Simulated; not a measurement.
# Sb4Be2, PBEsol: a self-consistent calculation at fixed positions

Program: an electronic-structure code (development build), plane waves with its own PAW datasets. The cell is a known structure type with other elements put in, at an estimated volume, with no exact symmetry. It was generated, and needn't be a real material.

## Input

Lengths are in Å, energies in eV and positions fractional. Keys for the starting density, mixing and convergence are left out.

```yaml
crystal:
  lattice:
    - [-0.01808373, -0.05627322, 5.35011326]
    - [5.36264675, -0.05710239, -0.01816773]
    - [2.63702082, 4.97560977, -2.73695766]
  atoms:
    - { symbol: Sb, position: [0.145901, 0.127449, 0.217322] }
    - { symbol: Sb, position: [0.860827, 0.909686, 0.757698] }
    - { symbol: Sb, position: [0.387576, 0.363372, 0.724293] }
    - { symbol: Sb, position: [0.607461, 0.692824, 0.264346] }
    - { symbol: Be, position: [0.314674, 0.99273, 0.024865] }
    - { symbol: Be, position: [0.763638, 0.009895, 0.018902] }
kpoints:
  mp_grid: { grid: [4, 4, 4], shift: [0.0, 0.0, 0.0] }
magnetization:
  spin_polarized: false
scf:
  occupations: { method: fermi_dirac }
  lower_state_search: "off"
hamiltonian:
  pseudopotentials: { kind: paw }
  xc: pbesol
basis:
  ecutwfc: 420
```

## Result

- Free energy: -25806.1911 eV per cell, -4301.0318 eV per atom (its zero depends on the PAW datasets)
- Energy extrapolated to zero smearing: -25806.1526 eV per cell
- Valence electrons: 64
- k-points at the start of the run: 36
- Spin: not polarised

Electrons near each atom are the smooth valence density's integral over a sphere (radii in Å: Sb 1.40, Be 1.31). The spheres may overlap, only waves up to 11 Å⁻¹ are summed, and the values aren't ionic charges.

| Atom | Electrons |
|---|---|
| Sb 1 | 13.23 |
| Sb 2 | 13.08 |
| Sb 3 | 13.10 |
| Sb 4 | 13.40 |
| Be 5 | 3.46 |
| Be 6 | 2.89 |

Long-wave Fourier components of the smooth valence density, as its integral over the cell times exp(-iG·r), in electrons:

| h k l | d, Å | Re | Im |
|---|---|---|---|
| 0 0 1 | 4.974 | 2.69 | -0.31 |
| 0 1 0 | 4.763 | 8.89 | -0.02 |
| 1 0 -1 | 4.754 | 7.00 | -1.73 |
| 0 1 1 | 4.678 | 11.4 | -2.90 |
| 1 0 0 | 4.670 | -3.79 | -0.49 |
| 1 -1 -1 | 3.800 | -2.84 | -1.29 |
| 1 1 0 | 3.773 | -3.57 | 0.53 |
| 1 1 -1 | 3.051 | 34.8 | -7.33 |
| 1 -1 0 | 3.020 | 33.3 | 4.91 |
| 1 -1 -2 | 3.020 | -30.6 | -0.84 |
| 1 1 1 | 2.964 | -34.2 | 3.18 |
| 0 1 -1 | 2.848 | 0.27 | 0.62 |
| 1 0 -2 | 2.846 | 8.44 | 0.37 |
| 0 1 2 | 2.794 | -9.33 | -1.48 |

This state isn't known to be the ground state.
